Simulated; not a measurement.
# Pb2Ni3Se2, a composed functional: a self-consistent calculation at fixed positions

Program: an electronic-structure code (development build), plane waves with its own PAW datasets. The cell is a known structure type with other elements put in, then strained and with its atoms displaced. It was generated, and needn't be a real material.

## Input

Lengths are in Å, energies in eV and positions fractional. Keys for the starting density, mixing and convergence are left out.

```yaml
crystal:
  lattice:
    - [2.84996, -1.689859, -4.725964]
    - [-0.013952, 3.285424, -4.701167]
    - [2.870433, 1.685568, 4.740018]
  atoms:
    - { symbol: Pb, position: [0.997748, 0.982211, 0.982596] }
    - { symbol: Pb, position: [0.508704, 0.521006, 0.517872] }
    - { symbol: Ni, position: [0.513838, 0.014439, 0.5056] }
    - { symbol: Ni, position: [0.009404, 0.48357, 0.498783] }
    - { symbol: Ni, position: [0.998315, 0.024693, 0.500881] }
    - { symbol: Se, position: [0.297595, 0.266574, 0.847173] }
    - { symbol: Se, position: [0.698089, 0.707236, 0.135515] }
kpoints:
  mp_grid: { grid: [4, 4, 4], shift: [0.0, 0.5, 0.5] }
magnetization:
  spin_polarized: false
scf:
  occupations: { method: fermi_dirac }
  lower_state_search: "off"
hamiltonian:
  pseudopotentials: { kind: paw }
  xc:
    exchange: { pbe: { weight: 1.0, kappa: 1.194, mu: 0.245 } }
    correlation: pbe
basis:
  ecutwfc: 420
```

## Result

- Free energy: -52458.8583 eV per cell, -7494.1226 eV per atom (its zero depends on the PAW datasets)
- Energy extrapolated to zero smearing: -52458.7931 eV per cell
- Valence electrons: 114
- k-points at the start of the run: 32
- Spin: not polarised

Electrons near each atom are the smooth valence density's integral over a sphere (radii in Å: Pb 1.40, Ni 1.38, Se 1.40). The spheres may overlap, only waves up to 11 Å⁻¹ are summed, and the values aren't ionic charges.

| Atom | Electrons |
|---|---|
| Pb 1 | 11.93 |
| Pb 2 | 11.95 |
| Ni 3 | 17.69 |
| Ni 4 | 17.64 |
| Ni 5 | 17.67 |
| Se 6 | 15.23 |
| Se 7 | 15.12 |

Long-wave Fourier components of the smooth valence density, as its integral over the cell times exp(-iG·r), in electrons:

| h k l | d, Å | Re | Im |
|---|---|---|---|
| 1 1 -1 | 4.722 | 11.5 | 1.29 |
| 0 0 1 | 4.693 | -31.2 | 3.74 |
| 1 0 0 | 4.686 | 7.70 | 1.23 |
| 0 1 0 | 4.673 | 10.8 | -3.41 |
| 1 0 -1 | 4.095 | -20.0 | 0.59 |
| 0 1 -1 | 4.060 | -18.6 | 3.81 |
| 1 1 0 | 4.040 | -18.5 | -2.89 |
| 1 1 -2 | 2.896 | 15.2 | -1.35 |
| 2 1 -1 | 2.885 | 22.2 | 4.94 |
| 1 -1 0 | 2.870 | 21.7 | 2.74 |
| 1 2 -1 | 2.868 | 21.9 | 1.00 |
| 0 1 1 | 2.866 | 14.5 | 7.05 |
| 1 0 1 | 2.860 | 12.4 | -0.49 |
| 2 1 -2 | 2.475 | 21.3 | -3.88 |

This state isn't known to be the ground state.
